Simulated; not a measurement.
# LaIr3B2, r2SCAN with spin-orbit coupling: a self-consistent calculation at fixed positions

Program: an electronic-structure code (development build), plane waves with its own PAW datasets. The cell is strained, with displaced atoms. It was generated, and needn't be a real material.

## Input

Lengths are in Å, energies in eV and positions fractional. Keys for the starting density, mixing and convergence are left out.

```yaml
crystal:
  lattice:
    - [5.582618, 0.072593, -0.024628]
    - [-2.728442, 4.838062, 0.048782]
    - [-0.013845, 0.023672, 3.117636]
  atoms:
    - { symbol: La, position: [0.986932, 0.988837, 0.025505] }
    - { symbol: Ir, position: [0.498943, 0.983128, 0.511454] }
    - { symbol: Ir, position: [0.465539, 0.45002, 0.415857] }
    - { symbol: Ir, position: [0.988577, 0.524716, 0.508776] }
    - { symbol: B, position: [0.335487, 0.690309, 0.916511] }
    - { symbol: B, position: [0.702468, 0.330102, 0.997306] }
kpoints:
  mp_grid: { grid: [4, 4, 6], shift: [0.5, 0.0, 0.0] }
magnetization:
  noncollinear: true
  spin_orbit: true
scf:
  occupations: { method: fermi_dirac }
hamiltonian:
  pseudopotentials: { kind: paw_fr }
  xc: r2scan
basis:
  ecutwfc: 500
```

## Result

- Free energy: -42338.3170 eV per cell, -7056.3862 eV per atom (its zero depends on the PAW datasets)
- Energy extrapolated to zero smearing: -42338.2773 eV per cell
- Valence electrons: 68
- k-points at the start of the run: 48
- Spin: spinor wavefunctions, with every site's spin moment under 0.01 μB

Electrons near each atom are the smooth valence density's integral over a sphere (radii in Å: La 1.40, Ir 1.40, B 1.15). The spheres may overlap, only waves up to 11 Å⁻¹ are summed, and the values aren't ionic charges.

| Atom | Electrons |
|---|---|
| La 1 | 8.39 |
| Ir 2 | 16.42 |
| Ir 3 | 16.12 |
| Ir 4 | 16.39 |
| B 5 | 3.28 |
| B 6 | 3.13 |

Long-wave Fourier components of the smooth valence density, as its integral over the cell times exp(-iG·r), in electrons:

| h k l | d, Å | Re | Im |
|---|---|---|---|
| 1 0 0 | 4.898 | -8.03 | -1.26 |
| 0 1 0 | 4.873 | -7.64 | -0.02 |
| 1 -1 0 | 4.790 | -8.98 | -2.81 |
| 0 0 1 | 3.117 | -22.6 | -3.78 |
| 1 1 0 | 2.840 | -4.91 | 4.49 |
| 2 -1 0 | 2.791 | -3.27 | -4.82 |
| 1 -2 0 | 2.776 | -3.33 | 8.87 |
| 0 1 1 | 2.644 | 7.24 | 3.80 |
| 1 -1 -1 | 2.631 | 12.1 | 8.21 |
| 1 0 -1 | 2.630 | 9.98 | -1.79 |
| 1 0 1 | 2.630 | 9.03 | 4.85 |
| 0 1 -1 | 2.608 | 11.0 | -3.41 |
| 1 -1 1 | 2.595 | 10.3 | -4.49 |
| 2 0 0 | 2.449 | 24.1 | 5.27 |

This state isn't known to be the ground state.
